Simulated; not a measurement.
# Rh, B3LYP5: a self-consistent calculation at fixed positions

Program: an electronic-structure code (development build), plane waves with its own PAW datasets. The system is an isolated atom, molecule or cluster in a periodic box.

## Input

Lengths are in Å, energies in eV and positions fractional. Keys for the starting density, mixing and convergence are left out.

```yaml
crystal:
  lattice:
    - [7.729908, 0.0, 0.0]
    - [0.0, 7.422404, 0.0]
    - [0.0, 0.0, 7.909451]
  atoms:
    - { symbol: Rh, position: [0.5, 0.5, 0.5], spin: 3.0 }
kpoints:
  mp_grid: { grid: [1, 1, 1], shift: [0, 0, 0] }
magnetization:
  spin_polarized: true
scf:
  occupations: { method: fermi_dirac }
hamiltonian:
  pseudopotentials: { kind: paw }
  xc: b3lyp5
basis:
  ecutwfc: 420
```

## Result

- Free energy: -6405.7151 eV per cell, -6405.7151 eV per atom (its zero depends on the PAW datasets)
- Energy extrapolated to zero smearing: -6405.7150 eV per cell
- Valence electrons: 17
- k-points at the start of the run: 1
- Spin: collinear
- Total spin moment of the cell: about 3.0 μB

Electrons near each atom are the smooth valence density's integral over a sphere (radii in Å: Rh 1.40). The spheres may overlap, only waves up to 11 Å⁻¹ are summed, and the values aren't ionic charges. The spin moments are the program's own, from other spheres that don't overlap.

| Atom | Electrons | Spin moment, μB |
|---|---|---|
| Rh 1 | 15.56 | 2.96 |

Long-wave Fourier components of the smooth valence density, as its integral over the cell times exp(-iG·r), in electrons:

| h k l | d, Å | Re | Im |
|---|---|---|---|
| 0 0 1 | 7.910 | -15.7 | 0.00 |
| 1 0 0 | 7.730 | -15.6 | 0.00 |
| 0 1 0 | 7.422 | -15.5 | 0.00 |
| 1 0 1 | 5.528 | 14.5 | 0.00 |
| 1 0 -1 | 5.528 | 14.5 | 0.00 |
| 0 1 1 | 5.412 | 14.4 | 0.00 |
| 0 1 -1 | 5.412 | 14.5 | 0.00 |
| 1 1 0 | 5.354 | 14.4 | 0.00 |
| 1 -1 0 | 5.354 | 14.4 | 0.00 |
| 1 1 1 | 4.434 | -13.5 | 0.00 |
| 1 1 -1 | 4.434 | -13.5 | 0.00 |
| 1 -1 1 | 4.434 | -13.5 | 0.00 |
| 1 -1 -1 | 4.434 | -13.5 | 0.00 |
| 0 0 2 | 3.955 | 12.8 | 0.00 |

This state isn't known to be the ground state.
